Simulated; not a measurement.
# CePt3, PBE: a self-consistent calculation at fixed positions

Program: an electronic-structure code (development build), plane waves with its own PAW datasets. The cell is strained, with displaced atoms. It was generated, and needn't be a real material.

## Input

Lengths are in Å, energies in eV and positions fractional. Keys for the starting density, mixing and convergence are left out.

```yaml
crystal:
  lattice:
    - [4.205838, -0.030032, 0.012046]
    - [-0.030032, 4.123918, -0.009542]
    - [0.012046, -0.009542, 4.22518]
  atoms:
    - { symbol: Ce, position: [0.012134, 0.008176, 0.01172] }
    - { symbol: Pt, position: [0.003844, 0.495586, 0.488746] }
    - { symbol: Pt, position: [0.506625, 0.988841, 0.497568] }
    - { symbol: Pt, position: [0.503244, 0.501605, 0.989644] }
kpoints:
  mp_grid: { grid: [4, 5, 4], shift: [0.5, 0.5, 0.0] }
magnetization:
  spin_polarized: false
scf:
  occupations: { method: fermi_dirac }
  lower_state_search: "off"
hamiltonian:
  pseudopotentials: { kind: paw }
  xc: pbe
basis:
  ecutwfc: 420
```

## Result

- Free energy: -44148.4530 eV per cell, -11037.1133 eV per atom (its zero depends on the PAW datasets)
- Energy extrapolated to zero smearing: -44148.3985 eV per cell
- Valence electrons: 66
- k-points at the start of the run: 40
- Spin: not polarised

Electrons near each atom are the smooth valence density's integral over a sphere (radii in Å: Ce 1.40, Pt 1.40). The spheres may overlap, only waves up to 11 Å⁻¹ are summed, and the values aren't ionic charges.

| Atom | Electrons |
|---|---|
| Ce 1 | 9.52 |
| Pt 2 | 16.96 |
| Pt 3 | 16.95 |
| Pt 4 | 16.96 |

Long-wave Fourier components of the smooth valence density, as its integral over the cell times exp(-iG·r), in electrons:

| h k l | d, Å | Re | Im |
|---|---|---|---|
| 0 0 1 | 4.225 | -6.68 | -0.83 |
| 1 0 0 | 4.205 | -6.66 | -0.03 |
| 0 1 0 | 4.124 | -6.68 | 0.34 |
| 1 0 1 | 2.989 | -6.35 | -1.97 |
| 1 0 -1 | 2.972 | -6.24 | 1.32 |
| 1 -1 0 | 2.966 | -6.21 | 1.54 |
| 0 1 -1 | 2.958 | -6.26 | -0.14 |
| 0 1 1 | 2.944 | -6.31 | -1.00 |
| 1 1 0 | 2.923 | -6.30 | -1.22 |
| 1 -1 1 | 2.436 | 28.6 | -0.47 |
| 1 -1 -1 | 2.419 | 28.2 | -2.63 |
| 1 1 1 | 2.405 | 28.0 | 0.74 |
| 1 1 -1 | 2.403 | 28.0 | -1.41 |
| 0 0 2 | 2.112 | 22.6 | 1.85 |

This state isn't known to be the ground state.
